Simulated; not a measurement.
# Np2Cl8, r2SCAN +U: a self-consistent calculation at fixed positions

Program: an electronic-structure code (development build), plane waves with its own PAW datasets. The cell matches entry 4031207 of the Crystallography Open Database, at 1.019 times its volume per atom.

## Input

Lengths are in Å, energies in eV and positions fractional. Keys for the starting density, mixing and convergence are left out.

```yaml
crystal:
  lattice:
    - [-4.151213, 4.151213, 3.752194]
    - [4.151213, -4.151213, 3.752194]
    - [4.151213, 4.151213, -3.752194]
  atoms:
    - { symbol: Np, position: [0.125, 0.875, 0.25], spin: 3.0 }
    - { symbol: Np, position: [0.875, 0.125, 0.75], spin: -3.0 }
    - { symbol: Cl, position: [0.354, 0.796, 0.558], spin: 0.0 }
    - { symbol: Cl, position: [0.796, 0.738, 0.442], spin: 0.0 }
    - { symbol: Cl, position: [0.738, 0.796, 0.942], spin: 0.0 }
    - { symbol: Cl, position: [0.796, 0.354, 0.058], spin: 0.0 }
    - { symbol: Cl, position: [0.646, 0.204, 0.442], spin: 0.0 }
    - { symbol: Cl, position: [0.204, 0.646, 0.942], spin: 0.0 }
    - { symbol: Cl, position: [0.262, 0.204, 0.058], spin: 0.0 }
    - { symbol: Cl, position: [0.204, 0.262, 0.558], spin: 0.0 }
kpoints:
  mp_grid: { grid: [3, 3, 3], shift: [0.5, 0.5, 0.5] }
magnetization:
  spin_polarized: true
scf:
  occupations: { method: gaussian, width: 0.017 }
hamiltonian:
  pseudopotentials: { kind: paw }
  xc: r2scan
  hubbard:
    projectors: all-electron-ortho-atomic
    sites: [{ species: Np, l: f, u_eff: 2.01 }]
    double_counting: amf
basis:
  ecutwfc: 500
```

## Result

- Free energy: -37836.4110 eV per cell, -3783.6411 eV per atom (its zero depends on the PAW datasets)
- Energy extrapolated to zero smearing: -37836.4110 eV per cell
- Valence electrons: 86
- k-points at the start of the run: 14 (the crystal's symmetry wasn't imposed)
- Spin: collinear
- Total spin moment of the cell: about 0.0 μB

Electrons near each atom are the smooth valence density's integral over a sphere (radii in Å: Np 1.40, Cl 1.28). The spheres may overlap, only waves up to 11 Å⁻¹ are summed, and the values aren't ionic charges. The spin moments are the program's own, from other spheres that don't overlap.

| Atom | Electrons | Spin moment, μB |
|---|---|---|
| Np 1 | 11.84 | 2.71 |
| Np 2 | 11.84 | -2.71 |
| Cl 3 | 6.25 | 0.01 |
| Cl 4 | 6.25 | -0.01 |
| Cl 5 | 6.25 | 0.00 |
| Cl 6 | 6.25 | 0.00 |
| Cl 7 | 6.25 | -0.01 |
| Cl 8 | 6.25 | 0.00 |
| Cl 9 | 6.25 | 0.00 |
| Cl 10 | 6.25 | 0.01 |

Long-wave Fourier components of the smooth valence density, as the integral over the cell of the density times exp(-iG·r), in electrons:

| h k l | d, Å | Re | Im |
|---|---|---|---|
| 0 1 0 | 5.567 | 14.4 | 0.00 |
| 0 1 -1 | 5.567 | -14.4 | 0.00 |
| 1 0 0 | 5.567 | 14.4 | 0.00 |
| 1 0 -1 | 5.567 | 14.4 | 0.00 |
| 1 -1 1 | 4.151 | -22.9 | 0.00 |
| 1 -1 -1 | 4.151 | 22.9 | 0.00 |
| 2 -1 0 | 3.328 | -1.45 | 0.00 |
| 0 1 1 | 3.328 | 1.46 | 0.00 |
| 0 1 -2 | 3.328 | -1.46 | 0.00 |
| 1 0 1 | 3.328 | -1.45 | 0.00 |
| 1 0 -2 | 3.328 | -1.45 | 0.00 |
| 1 -2 0 | 3.328 | -1.47 | 0.00 |
| 1 -2 1 | 3.328 | -1.47 | 0.00 |
| 2 -1 -1 | 3.328 | 1.45 | 0.00 |

This state isn't known to be the ground state. An open f shell has many self-consistent states, and a run often ends in a higher one.
